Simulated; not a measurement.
# Ir2, PBE: a self-consistent calculation at fixed positions

Program: an electronic-structure code (development build), plane waves with its own PAW datasets. The system is an isolated atom, molecule or cluster in a periodic box.

## Input

Lengths are in Å, energies in eV and positions fractional. Keys for the starting density, mixing and convergence are left out.

```yaml
crystal:
  lattice:
    - [9.163463, 0.0, 0.0]
    - [0.0, 8.921197, 0.0]
    - [0.0, 0.0, 12.364419]
  atoms:
    - { symbol: Ir, position: [0.950817, 0.817293, 0.065742] }
    - { symbol: Ir, position: [0.917703, 0.798066, 0.281308] }
kpoints:
  mp_grid: { grid: [1, 1, 1], shift: [0.0, 0.0, 0.0] }
magnetization:
  spin_polarized: false
scf:
  occupations: { method: fermi_dirac }
  lower_state_search: "off"
hamiltonian:
  pseudopotentials: { kind: paw }
  xc: pbe
basis:
  ecutwfc: 420
```

## Result

- Free energy: -23858.4282 eV per cell, -11929.2141 eV per atom (its zero depends on the PAW datasets)
- Energy extrapolated to zero smearing: -23858.0847 eV per cell
- Valence electrons: 34
- k-points at the start of the run: 1
- Spin: not polarised

Electrons near each atom are the smooth valence density's integral over a sphere (radii in Å: Ir 1.40). The spheres may overlap, only waves up to 11 Å⁻¹ are summed, and the values aren't ionic charges.

| Atom | Electrons |
|---|---|
| Ir 1 | 15.36 |
| Ir 2 | 15.36 |

Long-wave Fourier components of the smooth valence density, as its integral over the cell times exp(-iG·r), in electrons:

| h k l | d, Å | Re | Im |
|---|---|---|---|
| 0 0 1 | 12.364 | 11.9 | -22.8 |
| 1 0 0 | 9.164 | 28.9 | 12.7 |
| 0 1 0 | 8.921 | 11.2 | 29.5 |
| 1 0 1 | 7.362 | 20.2 | -16.2 |
| 1 0 -1 | 7.362 | 1.48 | 22.0 |
| 0 1 1 | 7.235 | 24.9 | 2.95 |
| 0 1 -1 | 7.235 | -15.2 | 17.0 |
| 1 1 0 | 6.392 | -1.48 | 29.2 |
| 1 -1 0 | 6.392 | 20.7 | -21.1 |
| 0 0 2 | 6.182 | -3.89 | -5.57 |
| 1 1 1 | 5.678 | 21.6 | 12.7 |
| 1 1 -1 | 5.678 | -17.6 | 8.06 |
| 1 -1 1 | 5.678 | -7.20 | -22.1 |
| 1 -1 -1 | 5.678 | 20.8 | 6.32 |

This state isn't known to be the ground state.
